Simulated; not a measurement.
# NiBe, r2SCAN: a self-consistent calculation at fixed positions

Program: an electronic-structure code (development build), plane waves with its own PAW datasets. The cell is a known structure type with other elements put in, at an estimated volume. It was generated, and needn't be a real material.

## Input

Lengths are in Å, energies in eV and positions fractional. Keys for the starting density, mixing and convergence are left out.

```yaml
crystal:
  lattice:
    - [2.636986, 0.0, 0.0]
    - [0.0, 2.636986, 0.0]
    - [0.0, 0.0, 2.636986]
  atoms:
    - { symbol: Ni, position: [0.5, 0.5, 0.5] }
    - { symbol: Be, position: [0.0, 0.0, 0.0] }
kpoints:
  mp_grid: { grid: [7, 7, 7], shift: [0.5, 0.5, 0.5] }
magnetization:
  spin_polarized: false
scf:
  occupations: { method: fermi_dirac }
  lower_state_search: "off"
hamiltonian:
  pseudopotentials: { kind: paw }
  xc: r2scan
basis:
  ecutwfc: 500
```

## Result

- Free energy: -5939.5328 eV per cell, -2969.7664 eV per atom (its zero depends on the PAW datasets)
- Energy extrapolated to zero smearing: -5939.5166 eV per cell
- Valence electrons: 20
- k-points at the start of the run: 20
- Spin: not polarised

Electrons near each atom are the smooth valence density's integral over a sphere (radii in Å: Ni 1.38, Be 1.31). The spheres may overlap, only waves up to 11 Å⁻¹ are summed, and the values aren't ionic charges.

| Atom | Electrons |
|---|---|
| Ni 1 | 18.15 |
| Be 2 | 2.33 |

Long-wave Fourier components of the smooth valence density, as its integral over the cell times exp(-iG·r), in electrons:

| h k l | d, Å | Re | Im |
|---|---|---|---|
| 0 0 1 | 2.637 | -12.3 | 0.00 |
| 0 1 0 | 2.637 | -12.3 | 0.00 |
| 1 0 0 | 2.637 | -12.3 | 0.00 |
| 0 1 1 | 1.865 | 9.81 | 0.00 |
| 0 1 -1 | 1.865 | 9.81 | 0.00 |
| 1 0 1 | 1.865 | 9.81 | 0.00 |
| 1 0 -1 | 1.865 | 9.81 | 0.00 |
| 1 1 0 | 1.865 | 9.81 | 0.00 |
| 1 -1 0 | 1.865 | 9.81 | 0.00 |
| 1 1 1 | 1.522 | -8.05 | 0.00 |
| 1 1 -1 | 1.522 | -8.05 | 0.00 |
| 1 -1 1 | 1.522 | -8.05 | 0.00 |
| 1 -1 -1 | 1.522 | -8.05 | 0.00 |
| 0 0 2 | 1.319 | 6.51 | 0.00 |

This state isn't known to be the ground state.
